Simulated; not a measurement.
# SnTaO3As, a composed functional: a self-consistent calculation at fixed positions

Program: an electronic-structure code (development build), plane waves with its own PAW datasets. The cell is a crystal's, with a point defect. It was generated, and needn't be a real material.

## Input

Lengths are in Å, energies in eV and positions fractional. Keys for the starting density, mixing and convergence are left out.

```yaml
crystal:
  lattice:
    - [4.215913, -0.125045, 0.041289]
    - [-0.125045, 4.271018, -0.037423]
    - [0.041289, -0.037423, 4.420747]
  atoms:
    - { symbol: Sn, position: [0.994362, 0.989097, 0.009967] }
    - { symbol: Ta, position: [0.478668, 0.51634, 0.482812] }
    - { symbol: O, position: [0.995844, 0.514176, 0.483386] }
    - { symbol: O, position: [0.494033, 0.001483, 0.481316] }
    - { symbol: O, position: [0.501289, 0.479378, 0.991925] }
    - { symbol: As, position: [0.834453, 0.478466, 0.041745] }
kpoints:
  mp_grid: { grid: [4, 4, 4], shift: [0.0, 0.0, 0.0] }
magnetization:
  spin_polarized: false
scf:
  occupations: { method: gaussian, width: 0.0435 }
  lower_state_search: "off"
hamiltonian:
  pseudopotentials: { kind: paw }
  xc: { exchange: pbe, correlation: lyp }
total_charge: -2
basis:
  ecutwfc: 420
```

## Result

- Free energy: -22461.5418 eV per cell, -3743.5903 eV per atom (its zero depends on the PAW datasets)
- Energy extrapolated to zero smearing: -22461.5402 eV per cell
- Valence electrons: 62
- k-points at the start of the run: 36
- Spin: not polarised

Electrons near each atom are the smooth valence density's integral over a sphere (radii in Å: Sn 1.40, Ta 1.40, O 0.95, As 1.40). The spheres may overlap, only waves up to 11 Å⁻¹ are summed, and the values aren't ionic charges.

| Atom | Electrons |
|---|---|
| Sn 1 | 13.08 |
| Ta 2 | 11.79 |
| O 3 | 5.85 |
| O 4 | 5.73 |
| O 5 | 6.40 |
| As 6 | 17.25 |

Long-wave Fourier components of the smooth valence density, as its integral over the cell times exp(-iG·r), in electrons:

| h k l | d, Å | Re | Im |
|---|---|---|---|
| 0 0 1 | 4.420 | 8.00 | -5.73 |
| 0 1 0 | 4.265 | -15.4 | -0.23 |
| 1 0 0 | 4.210 | 2.47 | 9.41 |
| 0 1 -1 | 3.095 | 1.00 | -5.00 |
| 1 -1 0 | 3.088 | 3.97 | -8.13 |
| 1 0 1 | 3.077 | 17.8 | 8.47 |
| 0 1 1 | 3.044 | 0.51 | 0.19 |
| 1 0 -1 | 3.021 | 13.0 | 10.9 |
| 1 1 0 | 2.912 | 5.95 | -7.45 |
| 1 -1 1 | 2.562 | 6.45 | -6.78 |
| 1 -1 -1 | 2.502 | 10.0 | -9.55 |
| 1 1 1 | 2.433 | 7.67 | -5.96 |
| 1 1 -1 | 2.430 | 11.9 | -7.74 |
| 0 0 2 | 2.210 | 27.2 | -1.95 |

This state isn't known to be the ground state.
